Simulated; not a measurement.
# Ni6TeSe3Pb4, RPBE: a self-consistent calculation at fixed positions

Program: an electronic-structure code (development build), plane waves with its own PAW datasets. The cell is a crystal's, with a point defect. It was generated, and needn't be a real material.

## Input

Lengths are in Å, energies in eV and positions fractional. Keys for the starting density, mixing and convergence are left out.

```yaml
crystal:
  lattice:
    - [8.686821, 4.995557, 0.0507]
    - [-2.932169, 5.058884, -0.019927]
    - [0.048221, -3.364257, 4.879213]
  atoms:
    - { symbol: Ni, position: [0.004247, 0.004336, 0.506839], spin: 2.0 }
    - { symbol: Ni, position: [0.499465, 0.490804, 0.492318], spin: -2.0 }
    - { symbol: Ni, position: [0.244464, 0.284483, 0.528953], spin: -2.0 }
    - { symbol: Ni, position: [0.73118, 0.741081, 0.488884], spin: 2.0 }
    - { symbol: Ni, position: [0.002327, 0.510036, 0.501296], spin: -2.0 }
    - { symbol: Ni, position: [0.488385, 0.989485, 0.468359], spin: 2.0 }
    - { symbol: Te, position: [0.155845, 0.396675, 0.853169] }
    - { symbol: Se, position: [0.642502, 0.933911, 0.85938] }
    - { symbol: Se, position: [0.354539, 0.073045, 0.145155] }
    - { symbol: Se, position: [0.864207, 0.578666, 0.179996] }
    - { symbol: Pb, position: [0.248864, 0.732411, 0.48068] }
    - { symbol: Pb, position: [0.750167, 0.249179, 0.525773] }
    - { symbol: Pb, position: [0.005115, 0.969466, 0.994431] }
    - { symbol: Pb, position: [0.507193, 0.513339, 0.990312] }
kpoints:
  mp_grid: { grid: [2, 4, 4], shift: [0.0, 0.0, 0.0] }
magnetization:
  spin_polarized: true
scf:
  occupations: { method: fermi_dirac, width: 0.0203 }
hamiltonian:
  pseudopotentials: { kind: paw }
  xc: rpbe
total_charge: -2
basis:
  ecutwfc: 420
```

## Result

- Free energy: -106145.7596 eV per cell, -7581.8400 eV per atom (its zero depends on the PAW datasets)
- Energy extrapolated to zero smearing: -106145.7572 eV per cell
- Valence electrons: 230
- k-points at the start of the run: 20
- Spin: collinear, with every site's spin moment under 0.01 μB

Electrons near each atom are the smooth valence density's integral over a sphere (radii in Å: Ni 1.38, Te 1.40, Se 1.40, Pb 1.40). The spheres may overlap, only waves up to 11 Å⁻¹ are summed, and the values aren't ionic charges.

| Atom | Electrons |
|---|---|
| Ni 1 | 17.79 |
| Ni 2 | 17.61 |
| Ni 3 | 17.96 |
| Ni 4 | 17.68 |
| Ni 5 | 17.71 |
| Ni 6 | 17.63 |
| Te 7 | 14.58 |
| Se 8 | 15.12 |
| Se 9 | 15.19 |
| Se 10 | 15.26 |
| Pb 11 | 12.09 |
| Pb 12 | 12.03 |
| Pb 13 | 12.01 |
| Pb 14 | 12.03 |

Long-wave Fourier components of the smooth valence density, as its integral over the cell times exp(-iG·r), in electrons:

| h k l | d, Å | Re | Im |
|---|---|---|---|
| 1 0 0 | 9.510 | -1.78 | -3.11 |
| 1 0 -1 | 5.032 | -3.28 | -2.25 |
| 0 1 -1 | 5.030 | -0.35 | -0.61 |
| 0 1 0 | 5.000 | -3.15 | 2.14 |
| 0 0 1 | 4.877 | -65.2 | -2.27 |
| 1 1 -1 | 4.769 | 21.2 | -4.29 |
| 1 -1 0 | 4.764 | 22.8 | 1.69 |
| 2 0 0 | 4.755 | 19.2 | -3.92 |
| 1 -1 1 | 4.182 | -37.1 | 3.61 |
| 1 1 0 | 4.151 | -37.6 | 0.35 |
| 2 0 -1 | 4.114 | -39.7 | 6.51 |
| 1 0 1 | 3.872 | 0.13 | 2.40 |
| 2 -1 0 | 3.773 | 3.49 | -5.75 |
| 2 1 -1 | 3.765 | -1.58 | 1.85 |

This state isn't known to be the ground state.
